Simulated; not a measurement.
# Fe2AlB2O4IPrRu2, r2SCAN: a self-consistent calculation at fixed positions

Program: an electronic-structure code (development build), plane waves with its own PAW datasets. The cell is a stack of two films. It was generated, and needn't be a real material.

## Input

Lengths are in Å, energies in eV and positions fractional. Keys for the starting density, mixing and convergence are left out.

```yaml
crystal:
  lattice:
    - [3.106487, -0.045951, 0.047428]
    - [0.046412, -3.320902, -0.115108]
    - [0.23246, 0.558571, 15.620271]
  atoms:
    - { symbol: Fe, position: [0.780771, 0.149959, 0.140369] }
    - { symbol: Fe, position: [0.802389, 0.635243, 0.036668] }
    - { symbol: Al, position: [0.294427, 0.659669, 0.222322] }
    - { symbol: B, position: [0.299085, 0.66808, 0.120573] }
    - { symbol: B, position: [0.262413, 0.131875, 0.067374] }
    - { symbol: O, position: [0.064039, 0.239057, 0.461833] }
    - { symbol: O, position: [0.535525, 0.704309, 0.458894] }
    - { symbol: O, position: [0.007818, 0.218721, 0.670625] }
    - { symbol: O, position: [0.528344, 0.73784, 0.669807] }
    - { symbol: I, position: [0.027347, 0.7431, 0.911317] }
    - { symbol: Pr, position: [0.034839, 0.69221, 0.569183] }
    - { symbol: Ru, position: [0.552783, 0.200135, 0.378673] }
    - { symbol: Ru, position: [0.546624, 0.226134, 0.746285] }
kpoints:
  mp_grid: { grid: [6, 5, 2], shift: [0.0, 0.5, 0.5] }
magnetization:
  spin_polarized: false
scf:
  occupations: { method: methfessel_paxton, width: 0.0619 }
  lower_state_search: standard
hamiltonian:
  pseudopotentials: { kind: paw }
  xc: r2scan
basis:
  ecutwfc: 500
```

## Result

- Free energy: -38343.7963 eV per cell, -2949.5228 eV per atom (its zero depends on the PAW datasets)
- Energy extrapolated to zero smearing: -38343.7960 eV per cell
- Valence electrons: 127
- k-points at the start of the run: 30
- Spin: not polarised

Electrons near each atom are the smooth valence density's integral over a sphere (radii in Å: Fe 1.40, Al 1.40, B 1.15, O 0.95, I 1.40, Pr 1.40, Ru 1.40). The spheres may overlap, only waves up to 11 Å⁻¹ are summed, and the values aren't ionic charges.

| Atom | Electrons |
|---|---|
| Fe 1 | 16.74 |
| Fe 2 | 16.90 |
| Al 3 | 2.76 |
| B 4 | 3.66 |
| B 5 | 3.30 |
| O 6 | 5.75 |
| O 7 | 5.73 |
| O 8 | 5.86 |
| O 9 | 5.83 |
| I 10 | 15.39 |
| Pr 11 | 10.91 |
| Ru 12 | 15.12 |
| Ru 13 | 15.48 |

Long-wave Fourier components of the smooth valence density, as its integral over the cell times exp(-iG·r), in electrons:

| h k l | d, Å | Re | Im |
|---|---|---|---|
| 0 0 1 | 15.586 | 4.49 | 4.59 |
| 0 0 2 | 7.793 | 14.3 | -11.9 |
| 0 0 3 | 5.195 | 5.36 | -26.7 |
| 0 0 4 | 3.896 | -13.1 | 15.1 |
| 0 1 0 | 3.313 | 0.51 | -2.97 |
| 0 1 -1 | 3.289 | 6.36 | 18.1 |
| 0 1 1 | 3.195 | -12.0 | 9.43 |
| 0 1 -2 | 3.130 | -10.7 | 26.0 |
| 0 0 5 | 3.117 | -8.60 | 8.23 |
| 1 0 0 | 3.104 | 2.52 | 22.0 |
| 1 0 1 | 3.063 | 24.5 | 16.4 |
| 1 0 -1 | 3.026 | 5.64 | 10.5 |
| 0 1 2 | 2.974 | -12.0 | 25.0 |
| 1 0 2 | 2.916 | 30.7 | -5.32 |

This state isn't known to be the ground state.
